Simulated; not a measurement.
# O12Bi4Ag4, PBE: a self-consistent calculation at fixed positions

Program: an electronic-structure code (development build), plane waves with its own PAW datasets. The cell is a slab in vacuum. It was generated, and needn't be a real material.

## Input

Lengths are in Å, energies in eV and positions fractional. Keys for the starting density, mixing and convergence are left out.

```yaml
crystal:
  lattice:
    - [5.527228, 0.0, 0.0]
    - [-2.824393, -4.78306, 0.0]
    - [0.0, 0.0, 27.0593656]
  atoms:
    - { symbol: O, position: [0.75701, 0.413773, 0.36064586] }
    - { symbol: O, position: [0.138203, 0.121263, 0.5621402] }
    - { symbol: O, position: [0.147703, 0.154346, 0.36985128] }
    - { symbol: O, position: [0.472698, 0.867785, 0.56343388] }
    - { symbol: O, position: [0.526856, 0.827493, 0.36284196] }
    - { symbol: O, position: [0.869137, 0.507893, 0.55949927] }
    - { symbol: O, position: [0.496392, 0.230429, 0.43842286] }
    - { symbol: O, position: [0.892974, 0.94394, 0.63861332] }
    - { symbol: O, position: [0.12031, 0.43689, 0.44685598] }
    - { symbol: O, position: [0.424239, 0.083692, 0.63541954] }
    - { symbol: O, position: [0.814286, 0.812577, 0.44610666] }
    - { symbol: O, position: [0.052544, 0.501583, 0.64861825] }
    - { symbol: Bi, position: [0.812387, 0.175935, 0.40773103] }
    - { symbol: Bi, position: [0.084371, 0.802369, 0.60655468] }
    - { symbol: Bi, position: [0.487324, 0.515197, 0.39394799] }
    - { symbol: Bi, position: [0.812896, 0.136222, 0.592394] }
    - { symbol: Ag, position: [0.118577, 0.816163, 0.47612825] }
    - { symbol: Ag, position: [0.503313, 0.539853, 0.67997775] }
    - { symbol: Ag, position: [0.18529, 0.823114, 0.32002225] }
    - { symbol: Ag, position: [0.512004, 0.480306, 0.52982725] }
kpoints:
  mp_grid: { grid: [4, 4, 1], shift: [0.5, 0.0, 0.0] }
magnetization:
  spin_polarized: false
scf:
  occupations: { method: fermi_dirac }
hamiltonian:
  pseudopotentials: { kind: paw }
  xc: pbe
basis:
  ecutwfc: 420
efield:
  axis: 3
  dipole_correction: true
```

## Result

- Free energy: -86728.8002 eV per cell, -4336.4400 eV per atom (its zero depends on the PAW datasets)
- Energy extrapolated to zero smearing: -86728.7586 eV per cell
- Valence electrons: 208
- k-points at the start of the run: 8
- Spin: not polarised

Electrons near each atom are the smooth valence density's integral over a sphere (radii in Å: O 0.95, Bi 1.40, Ag 1.40). The spheres may overlap, only waves up to 11 Å⁻¹ are summed, and the values aren't ionic charges.

| Atom | Electrons |
|---|---|
| O 1 | 5.75 |
| O 2 | 5.76 |
| O 3 | 5.66 |
| O 4 | 5.73 |
| O 5 | 5.81 |
| O 6 | 5.78 |
| O 7 | 5.71 |
| O 8 | 5.99 |
| O 9 | 5.71 |
| O 10 | 5.71 |
| O 11 | 5.68 |
| O 12 | 5.64 |
| Bi 13 | 13.43 |
| Bi 14 | 14.13 |
| Bi 15 | 13.57 |
| Bi 16 | 13.69 |
| Ag 17 | 18.20 |
| Ag 18 | 17.73 |
| Ag 19 | 17.84 |
| Ag 20 | 18.02 |

Long-wave Fourier components of the smooth valence density, as its integral over the cell times exp(-iG·r), in electrons:

| h k l | d, Å | Re | Im |
|---|---|---|---|
| 0 0 1 | 27.059 | -158 | 1.72 |
| 0 0 2 | 13.530 | 49.9 | -2.04 |
| 0 0 3 | 9.020 | 34.1 | 0.98 |
| 0 0 4 | 6.765 | -48.8 | 0.07 |
| 0 0 5 | 5.412 | 18.2 | 0.18 |
| 1 -1 0 | 4.812 | 10.2 | -19.6 |
| 0 1 0 | 4.783 | -7.64 | 18.6 |
| 1 0 0 | 4.759 | -1.63 | -8.83 |
| 1 -1 1 | 4.738 | -15.9 | 30.8 |
| 1 -1 -1 | 4.738 | -0.95 | -0.18 |
| 0 1 1 | 4.710 | 7.29 | -19.6 |
| 0 1 -1 | 4.710 | 1.89 | 0.01 |
| 1 0 1 | 4.687 | -10.7 | -3.22 |
| 1 0 -1 | 4.687 | 7.38 | 9.23 |

This state isn't known to be the ground state.
